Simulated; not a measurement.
# Te9SeHf2, r2SCAN: a self-consistent calculation at fixed positions

Program: an electronic-structure code (development build), plane waves with its own PAW datasets. The cell is a crystal's, with a point defect. It was generated, and needn't be a real material.

## Input

Lengths are in Å, energies in eV and positions fractional. Keys for the starting density, mixing and convergence are left out.

```yaml
crystal:
  lattice:
    - [3.980704, -0.016951, -0.00988]
    - [2.021258, -7.166846, 0.021724]
    - [0.034132, 0.050524, -13.526544]
  atoms:
    - { symbol: Te, position: [0.659473, 0.676233, 0.750144] }
    - { symbol: Te, position: [0.343165, 0.293226, 0.255976] }
    - { symbol: Te, position: [0.198247, 0.597059, 0.577469] }
    - { symbol: Te, position: [0.742281, 0.433257, 0.069791] }
    - { symbol: Se, position: [0.780686, 0.423333, 0.430388] }
    - { symbol: Te, position: [0.195901, 0.573089, 0.929928] }
    - { symbol: Hf, position: [0.338784, 0.386077, 0.753165] }
    - { symbol: Hf, position: [0.657766, 0.63939, 0.258146] }
    - { symbol: Te, position: [0.92733, 0.116022, 0.847604] }
    - { symbol: Te, position: [0.028761, 0.873305, 0.346411] }
    - { symbol: Te, position: [0.024868, 0.845855, 0.153557] }
    - { symbol: Te, position: [0.909629, 0.165367, 0.664056] }
kpoints:
  mp_grid: { grid: [5, 3, 2], shift: [0.5, 0.0, 0.5] }
magnetization:
  spin_polarized: false
scf:
  occupations: { method: fermi_dirac }
  lower_state_search: "off"
hamiltonian:
  pseudopotentials: { kind: paw }
  xc: r2scan
basis:
  ecutwfc: 500
```

## Result

- Free energy: -99902.1457 eV per cell, -8325.1788 eV per atom (its zero depends on the PAW datasets)
- Energy extrapolated to zero smearing: -99902.1319 eV per cell
- Valence electrons: 212
- k-points at the start of the run: 15
- Spin: not polarised

Electrons near each atom are the smooth valence density's integral over a sphere (radii in Å: Te 1.40, Se 1.40, Hf 1.40). The spheres may overlap, only waves up to 11 Å⁻¹ are summed, and the values aren't ionic charges.

| Atom | Electrons |
|---|---|
| Te 1 | 14.16 |
| Te 2 | 14.00 |
| Te 3 | 14.00 |
| Te 4 | 14.05 |
| Se 5 | 14.80 |
| Te 6 | 14.14 |
| Hf 7 | 24.11 |
| Hf 8 | 23.91 |
| Te 9 | 14.23 |
| Te 10 | 14.22 |
| Te 11 | 14.24 |
| Te 12 | 14.33 |

Long-wave Fourier components of the smooth valence density, as its integral over the cell times exp(-iG·r), in electrons:

| h k l | d, Å | Re | Im |
|---|---|---|---|
| 0 0 1 | 13.526 | -0.25 | 1.16 |
| 0 1 0 | 7.158 | -58.1 | 3.59 |
| 0 0 2 | 6.763 | -61.3 | 4.92 |
| 0 1 -1 | 6.346 | -30.4 | 5.39 |
| 0 1 1 | 6.307 | 32.0 | -4.40 |
| 0 1 -2 | 4.934 | -2.61 | -2.03 |
| 0 1 2 | 4.898 | 1.22 | 1.93 |
| 0 0 3 | 4.509 | 5.06 | -3.06 |
| 1 1 0 | 3.844 | 28.8 | 6.06 |
| 0 1 -3 | 3.828 | 18.2 | -6.11 |
| 1 0 0 | 3.827 | 17.1 | 9.21 |
| 0 1 3 | 3.802 | -25.3 | 4.24 |
| 1 1 1 | 3.700 | -19.9 | 11.2 |
| 1 1 -1 | 3.695 | 21.0 | -1.01 |

This state isn't known to be the ground state.
